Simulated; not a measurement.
# O4Au2Re2, r2SCAN with spin-orbit coupling: a self-consistent calculation at fixed positions

Program: an electronic-structure code (development build), plane waves with its own PAW datasets. The cell is a known structure type with other elements put in, then strained and with its atoms displaced. It was generated, and needn't be a real material.

## Input

Lengths are in Å, energies in eV and positions fractional. Keys for the starting density, mixing and convergence are left out.

```yaml
crystal:
  lattice:
    - [2.952197, -0.040166, 0.002612]
    - [-1.510883, 2.552879, -0.000924]
    - [0.011185, 0.001889, 12.273812]
  atoms:
    - { symbol: O, position: [0.319652, 0.73584, 0.064364] }
    - { symbol: O, position: [0.753463, 0.432786, 0.570673] }
    - { symbol: O, position: [0.373337, 0.640444, 0.426623] }
    - { symbol: O, position: [0.717638, 0.397193, 0.946183] }
    - { symbol: Au, position: [0.409137, 0.747949, 0.232059] }
    - { symbol: Au, position: [0.650934, 0.267717, 0.74688] }
    - { symbol: Re, position: [0.970109, 0.99511, 0.014178], spin: 2, spin_axis: [0.00091, 0.00015, 1.0] }
    - { symbol: Re, position: [0.026833, 0.98863, 0.489185], spin: -2, spin_axis: [0.00091, 0.00015, 1.0] }
kpoints:
  mp_grid: { grid: [7, 7, 2], shift: [0.5, 0.0, 0.5] }
magnetization:
  noncollinear: true
  spin_orbit: true
scf:
  occupations: { method: fermi_dirac }
hamiltonian:
  pseudopotentials: { kind: paw_fr }
  xc: r2scan
basis:
  ecutwfc: 500
```

## Result

- Free energy: -50250.0936 eV per cell, -6281.2617 eV per atom (its zero depends on the PAW datasets)
- Energy extrapolated to zero smearing: -50250.0181 eV per cell
- Valence electrons: 92
- k-points at the start of the run: 98
- Spin: spinor wavefunctions
- Total spin moment of the cell: about (0.0, 0.0, -0.2) μB

Electrons near each atom are the smooth valence density's integral over a sphere (radii in Å: O 0.95, Au 1.40, Re 1.40). The spheres may overlap, only waves up to 11 Å⁻¹ are summed, and the values aren't ionic charges. The spin moments are the program's own, under a smooth weight round each atom that overlaps its neighbours', so an atom can show some of a neighbour's spin and they needn't add up to the total.

| Atom | Electrons | Spin moment (x, y, z), μB |
|---|---|---|
| O 1 | 6.38 | 0.00, 0.00, 0.10 |
| O 2 | 6.03 | 0.00, 0.00, -0.14 |
| O 3 | 6.12 | 0.00, -0.01, -0.15 |
| O 4 | 6.13 | 0.00, 0.00, 0.10 |
| Au 5 | 17.94 | 0.00, 0.00, 0.01 |
| Au 6 | 17.81 | 0.00, 0.00, 0.00 |
| Re 7 | 16.26 | 0.00, 0.00, 0.23 |
| Re 8 | 15.53 | 0.00, -0.01, -0.40 |

Long-wave Fourier components of the smooth valence density, as its integral over the cell times exp(-iG·r), in electrons:

| h k l | d, Å | Re | Im |
|---|---|---|---|
| 0 0 1 | 12.274 | 2.06 | -2.57 |
| 0 0 2 | 6.137 | 6.86 | -5.32 |
| 0 0 3 | 4.091 | -1.80 | -6.18 |
| 0 0 4 | 3.068 | 37.4 | 5.30 |
| 1 -1 0 | 2.581 | -6.45 | -0.02 |
| 0 1 0 | 2.532 | 2.77 | 3.74 |
| 1 -1 1 | 2.526 | 16.9 | -1.09 |
| 1 -1 -1 | 2.525 | -23.2 | 4.85 |
| 1 0 0 | 2.520 | -5.78 | 4.24 |
| 0 1 1 | 2.480 | 25.6 | -2.23 |
| 0 1 -1 | 2.480 | -21.3 | 4.41 |
| 1 0 1 | 2.470 | -19.1 | 3.97 |
| 1 0 -1 | 2.468 | 17.6 | -2.04 |
| 0 0 5 | 2.455 | 6.70 | -2.98 |

This state isn't known to be the ground state.
